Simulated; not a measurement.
# Sc3CoH4, PBE: a self-consistent calculation at fixed positions

Program: an electronic-structure code (development build), plane waves with its own PAW datasets. The cell is a known structure type with other elements put in, at an estimated volume. It was generated, and needn't be a real material.

## Input

Lengths are in Å, energies in eV and positions fractional. Keys for the starting density, mixing and convergence are left out.

```yaml
crystal:
  lattice:
    - [0.0, 4.347859, 0.0]
    - [3.206754, 0.0, 0.0]
    - [1.603377, 2.17393, -5.997531]
  atoms:
    - { symbol: Sc, position: [0.5, 0.0, 0.0] }
    - { symbol: Sc, position: [0.19002, 0.19002, 0.61996] }
    - { symbol: Sc, position: [0.80998, 0.80998, 0.38004] }
    - { symbol: Co, position: [0.0, 0.5, 0.0] }
    - { symbol: H, position: [0.5298, 0.3708, 0.2584] }
    - { symbol: H, position: [0.2118, 0.3708, 0.2584] }
    - { symbol: H, position: [0.4702, 0.6292, 0.7416] }
    - { symbol: H, position: [0.7882, 0.6292, 0.7416] }
kpoints:
  mp_grid: { grid: [5, 6, 3], shift: [0.0, 0.0, 0.0] }
magnetization:
  spin_polarized: false
scf:
  occupations: { method: fermi_dirac }
  lower_state_search: "off"
hamiltonian:
  pseudopotentials: { kind: paw }
  xc: pbe
basis:
  ecutwfc: 420
```

## Result

- Free energy: -11598.0391 eV per cell, -1449.7549 eV per atom (its zero depends on the PAW datasets)
- Energy extrapolated to zero smearing: -11597.9574 eV per cell
- Valence electrons: 54
- k-points at the start of the run: 46
- Spin: not polarised

Electrons near each atom are the smooth valence density's integral over a sphere (radii in Å: Sc 1.40, Co 1.39, H 0.66). The spheres may overlap, only waves up to 11 Å⁻¹ are summed, and the values aren't ionic charges.

| Atom | Electrons |
|---|---|
| Sc 1 | 9.67 |
| Sc 2 | 9.66 |
| Sc 3 | 9.66 |
| Co 4 | 16.73 |
| H 5 | 0.62 |
| H 6 | 0.62 |
| H 7 | 0.62 |
| H 8 | 0.62 |

Long-wave Fourier components of the smooth valence density, as its integral over the cell times exp(-iG·r), in electrons:

| h k l | d, Å | Re | Im |
|---|---|---|---|
| 0 0 1 | 5.997 | 11.2 | 0.00 |
| 1 0 0 | 4.088 | 11.2 | 0.00 |
| 1 0 1 | 4.088 | 11.2 | 0.00 |
| 0 1 0 | 3.098 | -3.36 | 0.00 |
| 0 1 1 | 3.098 | -3.36 | 0.00 |
| 0 0 2 | 2.999 | 17.2 | 0.00 |
| 1 0 2 | 2.943 | -3.85 | 0.00 |
| 1 0 -1 | 2.943 | -3.84 | 0.00 |
| 1 1 1 | 2.581 | -4.88 | 0.00 |
| 1 -1 0 | 2.581 | -4.88 | 0.00 |
| 0 1 2 | 2.502 | -13.9 | 0.00 |
| 0 1 -1 | 2.502 | -13.9 | 0.00 |
| 1 1 0 | 2.371 | -23.2 | 0.00 |
| 1 1 2 | 2.371 | -23.2 | 0.00 |

This state isn't known to be the ground state.
